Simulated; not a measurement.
# Rb2Ta2F12, revPBE: a self-consistent calculation at fixed positions

Program: an electronic-structure code (development build), plane waves with its own PAW datasets. The cell is a known structure type with other elements put in, at an estimated volume. It was generated, and needn't be a real material.

## Input

Lengths are in Å, energies in eV and positions fractional. Keys for the starting density, mixing and convergence are left out.

```yaml
crystal:
  lattice:
    - [4.001005, 5.977919, 0.0]
    - [4.001005, -5.977919, 0.0]
    - [0.0, 0.0, -5.827092]
  atoms:
    - { symbol: Rb, position: [0.25, 0.75, 0.5468] }
    - { symbol: Rb, position: [0.75, 0.25, 0.4532] }
    - { symbol: Ta, position: [0.5, 0.0, 0.0] }
    - { symbol: Ta, position: [0.0, 0.5, 0.0] }
    - { symbol: F, position: [0.4294, 0.5706, 0.8541] }
    - { symbol: F, position: [0.0706, 0.9294, 0.8541] }
    - { symbol: F, position: [0.5706, 0.4294, 0.1459] }
    - { symbol: F, position: [0.9294, 0.0706, 0.1459] }
    - { symbol: F, position: [0.6855, 0.9263, 0.7524] }
    - { symbol: F, position: [0.8145, 0.5737, 0.7524] }
    - { symbol: F, position: [0.9263, 0.6855, 0.2476] }
    - { symbol: F, position: [0.5737, 0.8145, 0.2476] }
    - { symbol: F, position: [0.3145, 0.0737, 0.2476] }
    - { symbol: F, position: [0.1855, 0.4263, 0.2476] }
    - { symbol: F, position: [0.0737, 0.3145, 0.7524] }
    - { symbol: F, position: [0.4263, 0.1855, 0.7524] }
kpoints:
  mp_grid: { grid: [3, 3, 3], shift: [0.0, 0.0, 0.0] }
magnetization:
  spin_polarized: false
scf:
  occupations: { method: tetrahedron }
  lower_state_search: "off"
hamiltonian:
  pseudopotentials: { kind: paw }
  xc: revpbe
basis:
  ecutwfc: 420
```

## Result

- Free energy: -36140.1196 eV per cell, -2258.7575 eV per atom (its zero depends on the PAW datasets)
- Valence electrons: 128
- k-points at the start of the run: 8
- Spin: not polarised

Electrons near each atom are the smooth valence density's integral over a sphere (radii in Å: Rb 1.40, Ta 1.40, F 0.96). The spheres may overlap, only waves up to 11 Å⁻¹ are summed, and the values aren't ionic charges.

| Atom | Electrons |
|---|---|
| Rb 1 | 7.51 |
| Rb 2 | 7.51 |
| Ta 3 | 10.48 |
| Ta 4 | 10.48 |
| F 5 | 6.48 |
| F 6 | 6.48 |
| F 7 | 6.48 |
| F 8 | 6.48 |
| F 9 | 6.59 |
| F 10 | 6.59 |
| F 11 | 6.59 |
| F 12 | 6.59 |
| F 13 | 6.59 |
| F 14 | 6.59 |
| F 15 | 6.59 |
| F 16 | 6.59 |

Long-wave Fourier components of the smooth valence density, as its integral over the cell times exp(-iG·r), in electrons:

| h k l | d, Å | Re | Im |
|---|---|---|---|
| 1 -1 0 | 5.978 | -14.1 | 0.00 |
| 0 0 1 | 5.827 | 23.7 | 0.00 |
| 0 1 1 | 4.383 | -0.23 | 0.00 |
| 0 1 -1 | 4.383 | 0.23 | 0.00 |
| 1 0 1 | 4.383 | 0.23 | 0.00 |
| 1 0 -1 | 4.383 | -0.23 | 0.00 |
| 1 -1 1 | 4.173 | 4.00 | 0.00 |
| 1 -1 -1 | 4.173 | 4.00 | 0.00 |
| 1 1 0 | 4.001 | -17.8 | 0.00 |
| 0 2 0 | 3.325 | 17.0 | 0.00 |
| 2 0 0 | 3.325 | 17.0 | 0.00 |
| 1 1 1 | 3.298 | -9.49 | 0.00 |
| 1 1 -1 | 3.298 | -9.49 | 0.00 |
| 1 -2 1 | 3.042 | 3.01 | 0.00 |

This state isn't known to be the ground state.
